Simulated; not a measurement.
# Si4As8, revPBE: a self-consistent calculation at fixed positions

Program: an electronic-structure code (development build), plane waves with its own PAW datasets. The cell is strained, with displaced atoms. It was generated, and needn't be a real material.

## Input

Lengths are in Å, energies in eV and positions fractional. Keys for the starting density, mixing and convergence are left out.

```yaml
crystal:
  lattice:
    - [5.974667, -0.005777, -0.041852]
    - [-0.005777, 5.825362, 0.06981]
    - [-0.041852, 0.06981, 5.868974]
  atoms:
    - { symbol: Si, position: [0.995445, 0.96593, 0.980248] }
    - { symbol: Si, position: [0.516827, 0.002805, 0.526759] }
    - { symbol: Si, position: [0.527177, 0.544506, 0.00048] }
    - { symbol: Si, position: [0.03992, 0.508277, 0.482205] }
    - { symbol: As, position: [0.410051, 0.367527, 0.386831] }
    - { symbol: As, position: [0.11779, 0.584931, 0.894086] }
    - { symbol: As, position: [0.873962, 0.106576, 0.601833] }
    - { symbol: As, position: [0.604597, 0.881607, 0.119268] }
    - { symbol: As, position: [0.620743, 0.640103, 0.612141] }
    - { symbol: As, position: [0.864582, 0.349413, 0.115437] }
    - { symbol: As, position: [0.083385, 0.899288, 0.38149] }
    - { symbol: As, position: [0.398214, 0.133983, 0.900676] }
kpoints:
  mp_grid: { grid: [3, 3, 3], shift: [0.0, 0.5, 0.0] }
magnetization:
  spin_polarized: false
scf:
  occupations: { method: fermi_dirac, width: 0.0369 }
  lower_state_search: "off"
hamiltonian:
  pseudopotentials: { kind: paw }
  xc: revpbe
basis:
  ecutwfc: 420
```

## Result

- Free energy: -41430.8380 eV per cell, -3452.5698 eV per atom (its zero depends on the PAW datasets)
- Energy extrapolated to zero smearing: -41430.8319 eV per cell
- Valence electrons: 136
- k-points at the start of the run: 14
- Spin: not polarised

Electrons near each atom are the smooth valence density's integral over a sphere (radii in Å: Si 1.40, As 1.40). The spheres may overlap, only waves up to 11 Å⁻¹ are summed, and the values aren't ionic charges.

| Atom | Electrons |
|---|---|
| Si 1 | 3.56 |
| Si 2 | 3.85 |
| Si 3 | 3.83 |
| Si 4 | 3.45 |
| As 5 | 14.31 |
| As 6 | 14.26 |
| As 7 | 14.54 |
| As 8 | 14.54 |
| As 9 | 14.35 |
| As 10 | 14.28 |
| As 11 | 14.45 |
| As 12 | 14.30 |

Long-wave Fourier components of the smooth valence density, as its integral over the cell times exp(-iG·r), in electrons:

| h k l | d, Å | Re | Im |
|---|---|---|---|
| 1 0 0 | 5.974 | -2.68 | 6.22 |
| 0 0 1 | 5.867 | 0.33 | -2.51 |
| 0 1 0 | 5.824 | 3.19 | -3.38 |
| 1 0 -1 | 4.216 | -3.27 | -2.93 |
| 0 1 1 | 4.184 | -5.13 | -5.29 |
| 1 -1 0 | 4.174 | 2.84 | 3.12 |
| 1 1 0 | 4.167 | 0.39 | 4.18 |
| 1 0 1 | 4.157 | -0.57 | -3.48 |
| 0 1 -1 | 4.085 | -1.11 | 0.41 |
| 1 -1 -1 | 3.445 | -30.3 | 1.65 |
| 1 1 1 | 3.409 | -30.5 | -6.26 |
| 1 1 -1 | 3.386 | -27.7 | 3.59 |
| 1 -1 1 | 3.359 | -35.9 | 0.15 |
| 2 0 0 | 2.987 | 18.7 | -0.73 |

This state isn't known to be the ground state.
